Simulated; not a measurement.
# Mg2Ti2O6, a composed functional: a self-consistent calculation at fixed positions

Program: an electronic-structure code (development build), plane waves with its own PAW datasets. The cell matches entry 9003758 of the Crystallography Open Database, at 1.006 times its volume per atom.

## Input

Lengths are in Å, energies in eV and positions fractional. Keys for the starting density, mixing and convergence are left out.

```yaml
crystal:
  lattice:
    - [2.53229748, 1.46201849, 4.6423817]
    - [-2.53229748, 1.46201849, 4.6423817]
    - [0.0, -2.924047, 4.6423817]
  atoms:
    - { symbol: Mg, position: [0.35563, 0.35563, 0.35563] }
    - { symbol: Mg, position: [0.64437, 0.64437, 0.64437] }
    - { symbol: Ti, position: [0.14496, 0.14496, 0.14496] }
    - { symbol: Ti, position: [0.85504, 0.85504, 0.85504] }
    - { symbol: O, position: [0.56231, 0.95231, 0.22461] }
    - { symbol: O, position: [0.22461, 0.56231, 0.95231] }
    - { symbol: O, position: [0.95231, 0.22461, 0.56231] }
    - { symbol: O, position: [0.43769, 0.04769, 0.77539] }
    - { symbol: O, position: [0.77539, 0.43769, 0.04769] }
    - { symbol: O, position: [0.04769, 0.77539, 0.43769] }
kpoints:
  mp_grid: { grid: [4, 4, 4], shift: [0.0, 0.0, 0.0] }
magnetization:
  spin_polarized: false
scf:
  occupations: { method: fermi_dirac }
  lower_state_search: "off"
hamiltonian:
  pseudopotentials: { kind: paw }
  xc: { exchange: { rpbe: 0.38, pbe: 0.62 }, correlation: lyp }
basis:
  ecutwfc: 420
```

## Result

- Free energy: -12284.3573 eV per cell, -1228.4357 eV per atom (its zero depends on the PAW datasets)
- Energy extrapolated to zero smearing: -12284.3573 eV per cell
- Valence electrons: 80
- k-points at the start of the run: 14
- Spin: not polarised

Electrons near each atom are the smooth valence density's integral over a sphere (radii in Å: Mg 1.40, Ti 1.40, O 0.95). The spheres may overlap, only waves up to 11 Å⁻¹ are summed, and the values aren't ionic charges.

| Atom | Electrons |
|---|---|
| Mg 1 | 9.57 |
| Mg 2 | 9.57 |
| Ti 3 | 12.05 |
| Ti 4 | 12.05 |
| O 5 | 5.79 |
| O 6 | 5.79 |
| O 7 | 5.79 |
| O 8 | 5.79 |
| O 9 | 5.79 |
| O 10 | 5.79 |

Long-wave Fourier components of the smooth valence density, as its integral over the cell times exp(-iG·r), in electrons:

| h k l | d, Å | Re | Im |
|---|---|---|---|
| 1 1 1 | 4.642 | -4.04 | 0.00 |
| 0 0 1 | 4.184 | 2.93 | 0.00 |
| 0 1 0 | 4.184 | 2.93 | 0.00 |
| 1 0 0 | 4.184 | 2.93 | 0.00 |
| 1 1 0 | 3.711 | -11.1 | 0.00 |
| 0 1 1 | 3.711 | -11.1 | 0.00 |
| 1 0 1 | 3.711 | -11.1 | 0.00 |
| 1 2 1 | 2.727 | -21.2 | 0.00 |
| 2 1 1 | 2.727 | -21.2 | 0.00 |
| 1 1 2 | 2.727 | -21.2 | 0.00 |
| 0 1 -1 | 2.532 | 14.1 | 0.00 |
| 1 0 -1 | 2.532 | 14.1 | 0.00 |
| 1 -1 0 | 2.532 | 14.1 | 0.00 |
| 2 2 1 | 2.351 | -0.71 | 0.00 |

This state isn't known to be the ground state.
